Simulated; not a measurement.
# Co2S2Nb, PBE0: a self-consistent calculation at fixed positions

Program: an electronic-structure code (development build), plane waves with its own PAW datasets. The cell is a known structure type with other elements put in, at an estimated volume. It was generated, and needn't be a real material.

## Input

Lengths are in Å, energies in eV and positions fractional. Keys for the starting density, mixing and convergence are left out.

```yaml
crystal:
  lattice:
    - [3.28684752, 0.0, 0.0]
    - [-1.64342427, 2.84649615, 0.0]
    - [0.0, 0.0, 8.59366389]
  atoms:
    - { symbol: Co, position: [0.3333, 0.6667, 0.141], spin: 3.0 }
    - { symbol: Co, position: [0.6667, 0.3333, 0.859], spin: -3.0 }
    - { symbol: S, position: [0.3333, 0.6667, 0.667] }
    - { symbol: S, position: [0.6667, 0.3333, 0.333] }
    - { symbol: Nb, position: [0.0, 0.0, 0.0], spin: 1.0 }
kpoints:
  mp_grid: { grid: [6, 6, 2], shift: [0, 0, 0] }
magnetization:
  spin_polarized: true
scf:
  occupations: { method: fermi_dirac, width: 0.1103 }
hamiltonian:
  pseudopotentials: { kind: paw }
  xc: pbe0
basis:
  ecutwfc: 420
```

## Result

- Free energy: -16603.4575 eV per cell, -3320.6915 eV per atom (its zero depends on the PAW datasets)
- Energy extrapolated to zero smearing: -16603.4525 eV per cell
- Valence electrons: 59
- k-points at the start of the run: 26
- Spin: collinear
- Total spin moment of the cell: about 1.1 μB

Electrons near each atom are the smooth valence density's integral over a sphere (radii in Å: Co 1.39, S 1.32, Nb 1.40). The spheres may overlap, only waves up to 11 Å⁻¹ are summed, and the values aren't ionic charges. The spin moments are the program's own, from other spheres that don't overlap.

| Atom | Electrons | Spin moment, μB |
|---|---|---|
| Co 1 | 17.37 | 1.16 |
| Co 2 | 17.37 | 1.16 |
| S 3 | 5.06 | -0.30 |
| S 4 | 5.06 | -0.30 |
| Nb 5 | 12.16 | -0.29 |

Long-wave Fourier components of the smooth valence density, as its integral over the cell times exp(-iG·r), in electrons:

| h k l | d, Å | Re | Im |
|---|---|---|---|
| 0 0 1 | 8.594 | 27.0 | 0.00 |
| 0 0 2 | 4.297 | -0.52 | 0.00 |
| 0 0 3 | 2.865 | -10.5 | 0.00 |
| 0 1 0 | 2.846 | -8.24 | 0.00 |
| 1 0 0 | 2.846 | -8.24 | 0.00 |
| 1 -1 0 | 2.846 | -8.25 | 0.00 |
| 0 1 1 | 2.702 | 12.2 | 0.00 |
| 0 1 -1 | 2.702 | -13.4 | 0.00 |
| 1 0 1 | 2.702 | -13.4 | 0.00 |
| 1 0 -1 | 2.702 | 12.2 | 0.00 |
| 1 -1 1 | 2.702 | 12.2 | 0.00 |
| 1 -1 -1 | 2.702 | -13.4 | 0.00 |
| 0 1 2 | 2.373 | 28.7 | 0.00 |
| 0 1 -2 | 2.373 | -12.9 | 0.00 |

This state isn't known to be the ground state. A hybrid can settle in a wrong state on a partly filled d or f shell, so these values are doubtful.
